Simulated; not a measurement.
# RbTlH3, PBE: a self-consistent calculation at fixed positions

Program: an electronic-structure code (development build), plane waves with its own PAW datasets. The cell is a known structure type with other elements put in, at an estimated volume. It was generated, and needn't be a real material.

## Input

Lengths are in Å, energies in eV and positions fractional. Keys for the starting density, mixing and convergence are left out.

```yaml
crystal:
  lattice:
    - [4.29741, 0.0, 0.0]
    - [0.0, 4.29741, 0.0]
    - [0.0, 0.0, 4.29741]
  atoms:
    - { symbol: Rb, position: [0.0, 0.0, 0.0] }
    - { symbol: Tl, position: [0.5, 0.5, 0.5] }
    - { symbol: H, position: [0.0, 0.5, 0.5] }
    - { symbol: H, position: [0.5, 0.0, 0.5] }
    - { symbol: H, position: [0.5, 0.5, 0.0] }
kpoints:
  mp_grid: { grid: [4, 4, 4], shift: [0.0, 0.0, 0.0] }
magnetization:
  spin_polarized: false
scf:
  occupations: { method: fermi_dirac }
  lower_state_search: "off"
hamiltonian:
  pseudopotentials: { kind: paw }
  xc: pbe
basis:
  ecutwfc: 420
```

## Result

- Free energy: -14758.4653 eV per cell, -2951.6931 eV per atom (its zero depends on the PAW datasets)
- Energy extrapolated to zero smearing: -14758.4488 eV per cell
- Valence electrons: 25
- k-points at the start of the run: 10
- Spin: not polarised

Electrons near each atom are the smooth valence density's integral over a sphere (radii in Å: Rb 1.40, Tl 1.40, H 0.66). The spheres may overlap, only waves up to 11 Å⁻¹ are summed, and the values aren't ionic charges.

| Atom | Electrons |
|---|---|
| Rb 1 | 7.48 |
| Tl 2 | 11.36 |
| H 3 | 0.61 |
| H 4 | 0.61 |
| H 5 | 0.61 |

Long-wave Fourier components of the smooth valence density, as its integral over the cell times exp(-iG·r), in electrons:

| h k l | d, Å | Re | Im |
|---|---|---|---|
| 0 0 1 | 4.297 | -4.31 | 0.00 |
| 0 1 0 | 4.297 | -4.31 | 0.00 |
| 1 0 0 | 4.297 | -4.31 | 0.00 |
| 0 1 1 | 3.039 | 10.5 | 0.00 |
| 0 1 -1 | 3.039 | 10.5 | 0.00 |
| 1 0 1 | 3.039 | 10.5 | 0.00 |
| 1 0 -1 | 3.039 | 10.5 | 0.00 |
| 1 1 0 | 3.039 | 10.5 | 0.00 |
| 1 -1 0 | 3.039 | 10.5 | 0.00 |
| 1 1 1 | 2.481 | -0.51 | 0.00 |
| 1 1 -1 | 2.481 | -0.51 | 0.00 |
| 1 -1 1 | 2.481 | -0.51 | 0.00 |
| 1 -1 -1 | 2.481 | -0.51 | 0.00 |
| 0 0 2 | 2.149 | 8.09 | 0.00 |

This state isn't known to be the ground state.
